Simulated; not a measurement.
# O4CaGeLi2, PBE: a self-consistent calculation at fixed positions

Program: an electronic-structure code (development build), plane waves with its own PAW datasets. The cell matches entry 1529969 of the Crystallography Open Database, at 1.018 times its volume per atom.

## Input

Lengths are in Å, energies in eV and positions fractional. Keys for the starting density, mixing and convergence are left out.

```yaml
crystal:
  lattice:
    - [-2.585974, 2.585974, 3.317351]
    - [2.585974, -2.585974, 3.317351]
    - [2.585974, 2.585974, -3.317351]
  atoms:
    - { symbol: O, position: [0.348, 0.348, 0.398] }
    - { symbol: O, position: [0.652, 0.05, 0.0] }
    - { symbol: O, position: [0.95, 0.95, 0.602] }
    - { symbol: O, position: [0.05, 0.652, 0.0] }
    - { symbol: Ca, position: [0.5, 0.5, 0.0] }
    - { symbol: Ge, position: [0.0, 0.0, 0.0] }
    - { symbol: Li, position: [0.75, 0.25, 0.5] }
    - { symbol: Li, position: [0.25, 0.75, 0.5] }
kpoints:
  mp_grid: { grid: [5, 5, 5], shift: [0.0, 0.0, 0.0] }
magnetization:
  spin_polarized: false
scf:
  occupations: { method: fermi_dirac }
  lower_state_search: "off"
hamiltonian:
  pseudopotentials: { kind: paw }
  xc: pbe
basis:
  ecutwfc: 420
```

## Result

- Free energy: -8799.0270 eV per cell, -1099.8784 eV per atom (its zero depends on the PAW datasets)
- Energy extrapolated to zero smearing: -8799.0270 eV per cell
- Valence electrons: 54
- k-points at the start of the run: 18
- Spin: not polarised

Electrons near each atom are the smooth valence density's integral over a sphere (radii in Å: O 0.95, Ca 1.40, Ge 1.40, Li 1.40). The spheres may overlap, only waves up to 11 Å⁻¹ are summed, and the values aren't ionic charges.

| Atom | Electrons |
|---|---|
| O 1 | 5.76 |
| O 2 | 5.76 |
| O 3 | 5.76 |
| O 4 | 5.76 |
| Ca 5 | 8.49 |
| Ge 6 | 15.07 |
| Li 7 | 3.66 |
| Li 8 | 3.66 |

Long-wave Fourier components of the smooth valence density, as its integral over the cell times exp(-iG·r), in electrons:

| h k l | d, Å | Re | Im |
|---|---|---|---|
| 0 1 0 | 4.079 | 7.91 | 0.00 |
| 0 1 -1 | 4.079 | 7.91 | 0.00 |
| 1 0 0 | 4.079 | 7.91 | 0.00 |
| 1 0 -1 | 4.079 | 7.91 | 0.00 |
| 0 0 1 | 3.657 | 14.8 | 0.00 |
| 1 -1 0 | 3.657 | 14.8 | 0.00 |
| 1 1 -1 | 3.317 | 6.31 | 0.00 |
| 1 -1 1 | 2.586 | 4.05 | 0.00 |
| 1 -1 -1 | 2.586 | 4.05 | 0.00 |
| 0 2 -1 | 2.457 | 16.1 | -13.4 |
| 1 1 0 | 2.457 | 16.1 | 13.4 |
| 1 1 -2 | 2.457 | 16.1 | 13.4 |
| 2 0 -1 | 2.457 | 16.1 | -13.4 |
| 2 -1 0 | 2.184 | 1.70 | -6.27 |

This state isn't known to be the ground state.
